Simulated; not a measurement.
# LuNaO2H2Y2C, r2SCAN: a self-consistent calculation at fixed positions

Program: an electronic-structure code (development build), plane waves with its own PAW datasets. The cell is a stack of two films. It was generated, and needn't be a real material.

## Input

Lengths are in Å, energies in eV and positions fractional. Keys for the starting density, mixing and convergence are left out.

```yaml
crystal:
  lattice:
    - [6.088235, -0.010922, -0.003958]
    - [0.006364, -3.537384, -0.076598]
    - [-0.00432, 0.143488, 6.972694]
  atoms:
    - { symbol: Lu, position: [0.691828, 0.106099, 0.325739] }
    - { symbol: Na, position: [0.234913, 0.597216, 0.328943] }
    - { symbol: O, position: [0.426673, 0.076375, 0.123499] }
    - { symbol: O, position: [0.891929, 0.569868, 0.109746] }
    - { symbol: H, position: [0.158201, 0.137226, 0.852143] }
    - { symbol: H, position: [0.9657, 0.656054, 0.701224] }
    - { symbol: "Y", position: [0.783854, 0.137254, 0.856538] }
    - { symbol: "Y", position: [0.319708, 0.654471, 0.697029] }
    - { symbol: C, position: [0.536295, 0.140738, 0.54028] }
kpoints:
  mp_grid: { grid: [3, 5, 3], shift: [0.0, 0.0, 0.0] }
magnetization:
  spin_polarized: false
scf:
  occupations: { method: tetrahedron }
  lower_state_search: "off"
hamiltonian:
  pseudopotentials: { kind: paw }
  xc: r2scan
basis:
  ecutwfc: 500
```

## Result

- Free energy: -25373.2190 eV per cell, -2819.2466 eV per atom (its zero depends on the PAW datasets)
- Valence electrons: 74
- k-points at the start of the run: 23
- Spin: not polarised

Electrons near each atom are the smooth valence density's integral over a sphere (radii in Å: Lu 1.40, Na 1.40, O 0.95, H 0.66, Y 1.40, C 1.06). The spheres may overlap, only waves up to 11 Å⁻¹ are summed, and the values aren't ionic charges.

| Atom | Electrons |
|---|---|
| Lu 1 | 23.60 |
| Na 2 | 8.30 |
| O 3 | 5.54 |
| O 4 | 5.54 |
| H 5 | 0.66 |
| H 6 | 0.67 |
| Y 7 | 8.72 |
| Y 8 | 8.88 |
| C 9 | 4.09 |

Long-wave Fourier components of the smooth valence density, as its integral over the cell times exp(-iG·r), in electrons:

| h k l | d, Å | Re | Im |
|---|---|---|---|
| 0 0 1 | 6.968 | -6.34 | -16.9 |
| 1 0 0 | 6.088 | -12.1 | 14.6 |
| 1 0 -1 | 4.587 | -3.56 | -4.39 |
| 1 0 1 | 4.582 | 20.3 | 6.47 |
| 0 1 0 | 3.535 | 11.5 | -9.78 |
| 0 0 2 | 3.484 | -18.2 | 11.7 |
| 0 1 -1 | 3.208 | 5.19 | 7.93 |
| 0 1 1 | 3.100 | -9.02 | -6.75 |
| 1 1 0 | 3.062 | 7.32 | 27.1 |
| 1 -1 0 | 3.052 | -31.6 | 12.5 |
| 2 0 0 | 3.044 | -21.3 | 0.07 |
| 1 0 -2 | 3.025 | 15.9 | -1.77 |
| 1 0 2 | 3.022 | -11.4 | -2.10 |
| 1 1 -1 | 2.842 | -23.5 | -17.7 |

This state isn't known to be the ground state.
